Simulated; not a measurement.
# CaMgC2O6, r2SCAN: a self-consistent calculation at fixed positions

Program: an electronic-structure code (development build), plane waves with its own PAW datasets. The cell is strained, with displaced atoms. It was generated, and needn't be a real material.

## Input

Lengths are in Å, energies in eV and positions fractional. Keys for the starting density, mixing and convergence are left out.

```yaml
crystal:
  lattice:
    - [2.43238, 4.192785, -0.000731]
    - [-2.420652, 4.186014, 0.00274]
    - [-0.007764, -2.791645, 5.272091]
  atoms:
    - { symbol: Ca, position: [0.999564, 0.992084, 0.996714] }
    - { symbol: Mg, position: [0.499243, 0.501329, 0.501958] }
    - { symbol: C, position: [0.245586, 0.241324, 0.725133] }
    - { symbol: C, position: [0.75205, 0.756236, 0.269752] }
    - { symbol: O, position: [0.484159, 0.961038, 0.724155] }
    - { symbol: O, position: [0.280801, 0.491999, 0.734928] }
    - { symbol: O, position: [0.956673, 0.280511, 0.73393] }
    - { symbol: O, position: [0.502717, 0.043118, 0.264832] }
    - { symbol: O, position: [0.716609, 0.50873, 0.27032] }
    - { symbol: O, position: [0.042371, 0.71944, 0.269044] }
kpoints:
  mp_grid: { grid: [5, 5, 4], shift: [0.0, 0.0, 0.0] }
magnetization:
  spin_polarized: false
scf:
  occupations: { method: fermi_dirac }
  lower_state_search: "off"
hamiltonian:
  pseudopotentials: { kind: paw }
  xc: r2scan
basis:
  ecutwfc: 500
```

## Result

- Free energy: -7670.4464 eV per cell, -767.0446 eV per atom (its zero depends on the PAW datasets)
- Energy extrapolated to zero smearing: -7670.4464 eV per cell
- Valence electrons: 64
- k-points at the start of the run: 51
- Spin: not polarised

Electrons near each atom are the smooth valence density's integral over a sphere (radii in Å: Ca 1.40, Mg 1.40, C 1.06, O 0.95). The spheres may overlap, only waves up to 11 Å⁻¹ are summed, and the values aren't ionic charges.

| Atom | Electrons |
|---|---|
| Ca 1 | 8.48 |
| Mg 2 | 9.57 |
| C 3 | 5.84 |
| C 4 | 5.66 |
| O 5 | 6.04 |
| O 6 | 6.03 |
| O 7 | 5.95 |
| O 8 | 5.98 |
| O 9 | 6.00 |
| O 10 | 5.96 |

Long-wave Fourier components of the smooth valence density, as the integral over the cell of the density times exp(-iG·r), in electrons:

| h k l | d, Å | Re | Im |
|---|---|---|---|
| 0 0 1 | 5.273 | -5.45 | 0.23 |
| 1 0 0 | 4.062 | -3.31 | -0.44 |
| 0 1 0 | 4.056 | -3.10 | 0.29 |
| 1 1 -1 | 4.049 | -2.98 | 0.25 |
| 1 0 -1 | 3.714 | 2.22 | -0.17 |
| 0 1 -1 | 3.703 | 1.74 | 0.12 |
| 1 1 0 | 3.703 | 2.18 | -0.02 |
| 0 1 1 | 2.880 | 22.9 | 0.14 |
| 1 0 1 | 2.879 | 23.1 | 0.23 |
| 1 1 -2 | 2.875 | 22.8 | -0.31 |
| 0 0 2 | 2.636 | -15.6 | -0.20 |
| 1 0 -2 | 2.529 | 2.18 | -0.66 |
| 1 1 1 | 2.525 | 2.11 | 0.72 |
| 0 1 -2 | 2.524 | 2.04 | 0.88 |

This state isn't known to be the ground state.
